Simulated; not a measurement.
# N3Ca3B, r2SCAN: a self-consistent calculation at fixed positions

Program: an electronic-structure code (development build), plane waves with its own PAW datasets. The cell is a slab in vacuum. It was generated, and needn't be a real material.

## Input

Lengths are in Å, energies in eV and positions fractional. Keys for the starting density, mixing and convergence are left out.

```yaml
crystal:
  lattice:
    - [5.019498, 0.0, 0.0]
    - [-0.287561, -8.197799, 0.0]
    - [0.0, 0.0, 17.06590213]
  atoms:
    - { symbol: "N", position: [0.745079, 0.335897, 0.50193081] }
    - { symbol: "N", position: [0.741244, 0.663615, 0.50088054] }
    - { symbol: Ca, position: [0.241406, 0.279057, 0.49806919] }
    - { symbol: Ca, position: [0.242667, 0.725083, 0.50005296] }
    - { symbol: "N", position: [0.233236, 0.99347, 0.49926047] }
    - { symbol: Ca, position: [0.734056, 0.998629, 0.50173556] }
    - { symbol: B, position: [0.743737, 0.498938, 0.50179809] }
kpoints:
  mp_grid: { grid: [4, 3, 1], shift: [0.5, 0.5, 0.0] }
magnetization:
  spin_polarized: false
scf:
  occupations: { method: fermi_dirac, width: 0.0121 }
  lower_state_search: "off"
hamiltonian:
  pseudopotentials: { kind: paw }
  xc: r2scan
efield:
  axis: 3
  dipole_correction: true
  amplitude: 0.15
basis:
  ecutwfc: 500
```

## Result

- Free energy: -6780.4818 eV per cell, -968.6403 eV per atom (its zero depends on the PAW datasets)
- Energy extrapolated to zero smearing: -6780.4818 eV per cell
- Valence electrons: 48
- k-points at the start of the run: 6
- Spin: not polarised

Electrons near each atom are the smooth valence density's integral over a sphere (radii in Å: N 1.02, Ca 1.40, B 1.15). The spheres may overlap, only waves up to 11 Å⁻¹ are summed, and the values aren't ionic charges.

| Atom | Electrons |
|---|---|
| N 1 | 5.05 |
| N 2 | 5.02 |
| Ca 3 | 8.45 |
| Ca 4 | 8.54 |
| N 5 | 4.69 |
| Ca 6 | 8.36 |
| B 7 | 4.36 |

Long-wave Fourier components of the smooth valence density, as its integral over the cell times exp(-iG·r), in electrons:

| h k l | d, Å | Re | Im |
|---|---|---|---|
| 0 0 1 | 17.066 | -47.1 | 0.06 |
| 0 0 2 | 8.533 | 44.6 | -0.12 |
| 0 1 0 | 8.198 | 3.34 | 0.33 |
| 0 1 1 | 7.389 | -3.35 | -0.33 |
| 0 1 -1 | 7.389 | -3.22 | -0.32 |
| 0 1 2 | 5.912 | 3.25 | 0.31 |
| 0 1 -2 | 5.912 | 2.99 | 0.31 |
| 0 0 3 | 5.689 | -41.0 | 0.19 |
| 1 0 0 | 5.016 | 0.02 | -0.74 |
| 1 0 1 | 4.813 | -0.31 | 0.74 |
| 1 0 -1 | 4.813 | 0.27 | 0.78 |
| 0 1 3 | 4.674 | -3.10 | -0.27 |
| 0 1 -3 | 4.674 | -2.73 | -0.30 |
| 1 -1 0 | 4.347 | -0.25 | -1.91 |

This state isn't known to be the ground state.
